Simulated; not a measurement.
# V2Zr6, PBE: a self-consistent calculation at fixed positions

Program: an electronic-structure code (development build), plane waves with its own PAW datasets. The cell is a known structure type with other elements put in, at an estimated volume. It was generated, and needn't be a real material.

## Input

Lengths are in Å, energies in eV and positions fractional. Keys for the starting density, mixing and convergence are left out.

```yaml
crystal:
  lattice:
    - [4.33909019, 4.33909019, 0.0]
    - [0.0, 4.33909019, 4.33909019]
    - [4.33909019, 0.0, 4.33909019]
  atoms:
    - { symbol: V, position: [0.0, 0.0, 0.0], spin: 2, spin_axis: [-0.09518, 0.30429, 0.94781] }
    - { symbol: V, position: [0.5, 0.5, 0.5], spin: 2, spin_axis: [0.66886, 0.24007, 0.70356] }
    - { symbol: Zr, position: [0.0, 0.5, 0.0] }
    - { symbol: Zr, position: [0.5, 0.0, 0.5] }
    - { symbol: Zr, position: [0.0, 0.0, 0.5] }
    - { symbol: Zr, position: [0.5, 0.5, 0.0] }
    - { symbol: Zr, position: [0.0, 0.5, 0.5] }
    - { symbol: Zr, position: [0.5, 0.0, 0.0] }
kpoints:
  mp_grid: { grid: [4, 4, 4], shift: [0.0, 0.0, 0.0] }
magnetization:
  noncollinear: true
  spin_orbit: false
scf:
  occupations: { method: fermi_dirac }
hamiltonian:
  pseudopotentials: { kind: paw }
  xc: pbe
basis:
  ecutwfc: 420
```

## Result

- Free energy: -30926.1847 eV per cell, -3865.7731 eV per atom (its zero depends on the PAW datasets)
- Energy extrapolated to zero smearing: -30925.9727 eV per cell
- Valence electrons: 98
- k-points at the start of the run: 8
- Spin: spinor wavefunctions
- Total spin moment of the cell: about (0.0, 0.0, 0.0) μB

Electrons near each atom are the smooth valence density's integral over a sphere (radii in Å: V 1.40, Zr 1.40). The spheres may overlap, only waves up to 11 Å⁻¹ are summed, and the values aren't ionic charges. The spin moments are the program's own, under a smooth weight round each atom that overlaps its neighbours', so an atom can show some of a neighbour's spin and they needn't add up to the total.

| Atom | Electrons | Spin moment (x, y, z), μB |
|---|---|---|
| V 1 | 12.02 | -1.11, 0.09, 0.35 |
| V 2 | 12.02 | 1.11, -0.10, -0.36 |
| Zr 3 | 10.18 | 0.00, 0.00, 0.00 |
| Zr 4 | 10.18 | 0.00, 0.00, 0.00 |
| Zr 5 | 10.18 | 0.00, 0.00, 0.00 |
| Zr 6 | 10.18 | 0.00, 0.00, 0.00 |
| Zr 7 | 10.18 | 0.00, 0.00, 0.00 |
| Zr 8 | 10.18 | 0.00, 0.00, 0.00 |

Long-wave Fourier components of the smooth valence density, as its integral over the cell times exp(-iG·r), in electrons:

| h k l | d, Å | Re | Im |
|---|---|---|---|
| 0 1 1 | 4.339 | 3.96 | 0.00 |
| 1 0 1 | 4.339 | 3.96 | 0.00 |
| 1 1 0 | 4.339 | 3.96 | 0.00 |
| 0 1 -1 | 3.068 | 4.76 | 0.00 |
| 1 0 -1 | 3.068 | 4.76 | 0.00 |
| 1 1 2 | 3.068 | 4.76 | 0.00 |
| 1 2 1 | 3.068 | 4.76 | 0.00 |
| 1 -1 0 | 3.068 | 4.76 | 0.00 |
| 2 1 1 | 3.068 | 4.76 | 0.00 |
| 0 0 2 | 2.505 | 42.1 | 0.00 |
| 0 2 0 | 2.505 | 42.1 | 0.00 |
| 2 0 0 | 2.505 | 42.1 | 0.00 |
| 2 2 2 | 2.505 | 42.1 | 0.00 |
| 0 2 2 | 2.170 | 34.6 | 0.00 |

This state isn't known to be the ground state.
